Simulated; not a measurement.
# Si3, PBE: a self-consistent calculation at fixed positions

Program: an electronic-structure code (development build), plane waves with its own PAW datasets. The cell is a crystal's, with a point defect. It was generated, and needn't be a real material.

## Input

Lengths are in Å, energies in eV and positions fractional. Keys for the starting density, mixing and convergence are left out.

```yaml
crystal:
  lattice:
    - [-2.019206, 0.037127, 2.005179]
    - [2.121684, -4.1237, 2.033404]
    - [2.041092, 4.117361, 2.101319]
  atoms:
    - { symbol: Si, position: [0.051324, 0.984336, 0.990099] }
    - { symbol: Si, position: [0.497788, 0.031311, 0.459448] }
    - { symbol: Si, position: [0.603749, 0.385684, 0.976512] }
kpoints:
  mp_grid: { grid: [6, 4, 4], shift: [0.5, 0.0, 0.5] }
magnetization:
  spin_polarized: false
scf:
  occupations: { method: gaussian, width: 0.0584 }
  lower_state_search: "off"
hamiltonian:
  pseudopotentials: { kind: paw }
  xc: pbe
basis:
  ecutwfc: 420
```

## Result

- Free energy: -1904.8388 eV per cell, -634.9463 eV per atom (its zero depends on the PAW datasets)
- Energy extrapolated to zero smearing: -1904.8364 eV per cell
- Valence electrons: 12
- k-points at the start of the run: 48
- Spin: not polarised

Electrons near each atom are the smooth valence density's integral over a sphere (radii in Å: Si 1.40). The spheres may overlap, only waves up to 11 Å⁻¹ are summed, and the values aren't ionic charges.

| Atom | Electrons |
|---|---|
| Si 1 | 3.16 |
| Si 2 | 2.93 |
| Si 3 | 3.07 |

Long-wave Fourier components of the smooth valence density, as its integral over the cell times exp(-iG·r), in electrons:

| h k l | d, Å | Re | Im |
|---|---|---|---|
| 0 1 0 | 4.784 | 2.88 | -1.79 |
| 0 0 1 | 4.775 | 2.45 | -0.08 |
| 0 1 -1 | 4.120 | -1.41 | -0.16 |
| 0 1 1 | 2.934 | -0.51 | -0.68 |
| 1 0 0 | 2.845 | -0.68 | 0.23 |
| 0 2 -1 | 2.489 | 0.09 | 0.82 |
| 0 1 -2 | 2.485 | 0.35 | -0.55 |
| 1 -1 0 | 2.467 | 0.03 | -0.71 |
| 1 0 1 | 2.454 | 0.39 | 0.17 |
| 1 0 -1 | 2.434 | 0.48 | 0.09 |
| 1 1 0 | 2.423 | 0.40 | 0.04 |
| 0 2 0 | 2.392 | 0.71 | 0.16 |
| 0 0 2 | 2.387 | 1.03 | 0.29 |
| 1 -1 1 | 2.370 | 0.74 | -0.27 |

This state isn't known to be the ground state.
